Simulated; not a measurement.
# Cs2Cu2Hf2S6, a composed functional: a self-consistent calculation at fixed positions

Program: an electronic-structure code (development build), plane waves with its own PAW datasets. The cell is a known structure type with other elements put in, at an estimated volume. It was generated, and needn't be a real material.

## Input

Lengths are in Å, energies in eV and positions fractional. Keys for the starting density, mixing and convergence are left out.

```yaml
crystal:
  lattice:
    - [3.852038, 0.0, 0.0]
    - [1.926019, -7.260008, 0.0]
    - [0.0, 0.0, -10.120797]
  atoms:
    - { symbol: Cs, position: [0.7447, 0.5106, 0.75] }
    - { symbol: Cs, position: [0.2553, 0.4894, 0.25] }
    - { symbol: Cu, position: [0.4613, 0.0774, 0.75] }
    - { symbol: Cu, position: [0.5387, 0.9226, 0.25] }
    - { symbol: Hf, position: [0.0, 0.0, 0.0] }
    - { symbol: Hf, position: [0.0, 0.0, 0.5] }
    - { symbol: S, position: [0.063, 0.874, 0.75] }
    - { symbol: S, position: [0.937, 0.126, 0.25] }
    - { symbol: S, position: [0.378, 0.244, 0.9515] }
    - { symbol: S, position: [0.622, 0.756, 0.4515] }
    - { symbol: S, position: [0.622, 0.756, 0.0485] }
    - { symbol: S, position: [0.378, 0.244, 0.5485] }
kpoints:
  mp_grid: { grid: [5, 3, 2], shift: [0.5, 0.0, 0.0] }
magnetization:
  spin_polarized: false
scf:
  occupations: { method: fermi_dirac, width: 0.01 }
  lower_state_search: "off"
hamiltonian:
  pseudopotentials: { kind: paw }
  xc: { exchange: { rpbe: 0.36, rpw86: 0.64 }, correlation: pbesol }
basis:
  ecutwfc: 420
```

## Result

- Free energy: -61817.7137 eV per cell, -5151.4761 eV per atom (its zero depends on the PAW datasets)
- Energy extrapolated to zero smearing: -61817.7137 eV per cell
- Valence electrons: 144
- k-points at the start of the run: 16
- Spin: not polarised

Electrons near each atom are the smooth valence density's integral over a sphere (radii in Å: Cs 1.40, Cu 1.40, Hf 1.40, S 1.32). The spheres may overlap, only waves up to 11 Å⁻¹ are summed, and the values aren't ionic charges.

| Atom | Electrons |
|---|---|
| Cs 1 | 6.73 |
| Cs 2 | 6.73 |
| Cu 3 | 18.60 |
| Cu 4 | 18.60 |
| Hf 5 | 23.72 |
| Hf 6 | 23.72 |
| S 7 | 5.45 |
| S 8 | 5.45 |
| S 9 | 5.39 |
| S 10 | 5.39 |
| S 11 | 5.39 |
| S 12 | 5.39 |

Long-wave Fourier components of the smooth valence density, as its integral over the cell times exp(-iG·r), in electrons:

| h k l | d, Å | Re | Im |
|---|---|---|---|
| 0 1 0 | 7.260 | 73.1 | 0.00 |
| 0 1 1 | 5.899 | 14.4 | 0.00 |
| 0 1 -1 | 5.899 | -14.4 | 0.00 |
| 0 0 2 | 5.060 | 3.76 | 0.00 |
| 0 1 2 | 4.151 | 16.6 | 0.00 |
| 0 1 -2 | 4.151 | 16.6 | 0.00 |
| 1 0 0 | 3.723 | 4.12 | 0.00 |
| 1 1 0 | 3.723 | 4.12 | 0.00 |
| 0 2 0 | 3.630 | 50.2 | 0.00 |
| 1 0 1 | 3.494 | 4.98 | 0.00 |
| 1 0 -1 | 3.494 | -4.98 | 0.00 |
| 1 1 1 | 3.494 | -4.98 | 0.00 |
| 1 1 -1 | 3.494 | 4.98 | 0.00 |
| 0 2 1 | 3.417 | 20.2 | 0.00 |

This state isn't known to be the ground state.
